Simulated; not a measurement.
# S2La2F2, a composed functional: a self-consistent calculation at fixed positions

Program: an electronic-structure code (development build), plane waves with its own PAW datasets. The cell is a known structure type with other elements put in, at an estimated volume. It was generated, and needn't be a real material.

## Input

Lengths are in Å, energies in eV and positions fractional. Keys for the starting density, mixing and convergence are left out.

```yaml
crystal:
  lattice:
    - [4.00452, 0.0, 0.0]
    - [0.0, 4.00452, 0.0]
    - [0.0, 0.0, 6.967602]
  atoms:
    - { symbol: S, position: [0.25, 0.25, 0.6493] }
    - { symbol: S, position: [0.75, 0.75, 0.3507] }
    - { symbol: La, position: [0.25, 0.25, 0.22921] }
    - { symbol: La, position: [0.75, 0.75, 0.77079] }
    - { symbol: F, position: [0.75, 0.25, 0.0] }
    - { symbol: F, position: [0.25, 0.75, 0.0] }
kpoints:
  mp_grid: { grid: [5, 5, 3], shift: [0.5, 0.5, 0.5] }
magnetization:
  spin_polarized: false
scf:
  occupations: { method: gaussian, width: 0.1039 }
  lower_state_search: "off"
hamiltonian:
  pseudopotentials: { kind: paw }
  xc:
    exchange: { pbe: { weight: 1.0, kappa: 1.09, mu: 0.2457 } }
    correlation: { pbe: { weight: 1.0, beta: 0.0756 } }
basis:
  ecutwfc: 420
```

## Result

- Free energy: -16009.4354 eV per cell, -2668.2392 eV per atom (its zero depends on the PAW datasets)
- Energy extrapolated to zero smearing: -16009.4354 eV per cell
- Valence electrons: 48
- k-points at the start of the run: 12
- Spin: not polarised

Electrons near each atom are the smooth valence density's integral over a sphere (radii in Å: S 1.32, La 1.40, F 0.96). The spheres may overlap, only waves up to 11 Å⁻¹ are summed, and the values aren't ionic charges.

| Atom | Electrons |
|---|---|
| S 1 | 5.44 |
| S 2 | 5.44 |
| La 3 | 8.15 |
| La 4 | 8.15 |
| F 5 | 6.73 |
| F 6 | 6.73 |

Long-wave Fourier components of the smooth valence density, as its integral over the cell times exp(-iG·r), in electrons:

| h k l | d, Å | Re | Im |
|---|---|---|---|
| 0 0 1 | 6.968 | 9.42 | 0.00 |
| 0 0 2 | 3.484 | -0.04 | 0.00 |
| 0 1 1 | 3.472 | -4.42 | 0.00 |
| 0 1 -1 | 3.472 | 4.42 | 0.00 |
| 1 0 1 | 3.472 | -4.42 | 0.00 |
| 1 0 -1 | 3.472 | 4.42 | 0.00 |
| 1 1 0 | 2.832 | -1.49 | 0.00 |
| 1 -1 0 | 2.832 | 1.49 | 0.00 |
| 0 1 2 | 2.628 | -5.54 | 0.00 |
| 0 1 -2 | 2.628 | 5.54 | 0.00 |
| 1 0 2 | 2.628 | -5.54 | 0.00 |
| 1 0 -2 | 2.628 | 5.54 | 0.00 |
| 1 1 1 | 2.623 | 11.8 | 0.00 |
| 1 1 -1 | 2.623 | 11.8 | 0.00 |

This state isn't known to be the ground state.
